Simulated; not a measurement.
# LiGaF6, PBEsol: a self-consistent calculation at fixed positions

Program: an electronic-structure code (development build), plane waves with its own PAW datasets. The cell is a known structure type with other elements put in, at an estimated volume. It was generated, and needn't be a real material.

## Input

Lengths are in Å, energies in eV and positions fractional. Keys for the starting density, mixing and convergence are left out.

```yaml
crystal:
  lattice:
    - [2.5804, 4.469381, 0.0]
    - [-2.5804, 4.469381, 0.0]
    - [0.0, -2.979587, 4.646199]
  atoms:
    - { symbol: Li, position: [0.5, 0.5, 0.5] }
    - { symbol: Ga, position: [0.0, 0.0, 0.0] }
    - { symbol: F, position: [0.2352, 0.8902, 0.7615] }
    - { symbol: F, position: [0.6361, 0.2352, 0.7615] }
    - { symbol: F, position: [0.8902, 0.6361, 0.7615] }
    - { symbol: F, position: [0.7648, 0.1098, 0.2385] }
    - { symbol: F, position: [0.3639, 0.7648, 0.2385] }
    - { symbol: F, position: [0.1098, 0.3639, 0.2385] }
kpoints:
  mp_grid: { grid: [4, 4, 4], shift: [0.0, 0.0, 0.5] }
magnetization:
  spin_polarized: false
scf:
  occupations: { method: methfessel_paxton, width: 0.07 }
  lower_state_search: "off"
hamiltonian:
  pseudopotentials: { kind: paw }
  xc: pbesol
basis:
  ecutwfc: 420
```

## Result

- Free energy: -8746.2874 eV per cell, -1093.2859 eV per atom (its zero depends on the PAW datasets)
- Energy extrapolated to zero smearing: -8746.2825 eV per cell
- Valence electrons: 58
- k-points at the start of the run: 12
- Spin: not polarised

Electrons near each atom are the smooth valence density's integral over a sphere (radii in Å: Li 1.40, Ga 1.40, F 0.96). The spheres may overlap, only waves up to 11 Å⁻¹ are summed, and the values aren't ionic charges.

| Atom | Electrons |
|---|---|
| Li 1 | 3.02 |
| Ga 2 | 13.15 |
| F 3 | 6.56 |
| F 4 | 6.56 |
| F 5 | 6.56 |
| F 6 | 6.56 |
| F 7 | 6.56 |
| F 8 | 6.56 |

Long-wave Fourier components of the smooth valence density, as its integral over the cell times exp(-iG·r), in electrons:

| h k l | d, Å | Re | Im |
|---|---|---|---|
| 0 0 1 | 4.646 | 11.1 | 0.00 |
| 1 1 -1 | 4.256 | 10.7 | 0.00 |
| 0 1 0 | 4.256 | 10.7 | 0.00 |
| 1 0 0 | 4.256 | 10.7 | 0.00 |
| 1 1 0 | 3.762 | 16.7 | 0.00 |
| 0 1 -1 | 3.762 | 16.7 | 0.00 |
| 1 0 -1 | 3.762 | 16.7 | 0.00 |
| 1 1 -2 | 2.748 | 6.41 | 0.00 |
| 0 1 1 | 2.748 | 6.41 | 0.00 |
| 1 0 1 | 2.748 | 6.41 | 0.00 |
| 1 2 -1 | 2.580 | -3.80 | 0.00 |
| 1 -1 0 | 2.580 | -3.80 | 0.00 |
| 2 1 -1 | 2.580 | -3.80 | 0.00 |
| 1 1 1 | 2.365 | 4.86 | 0.00 |

This state isn't known to be the ground state.
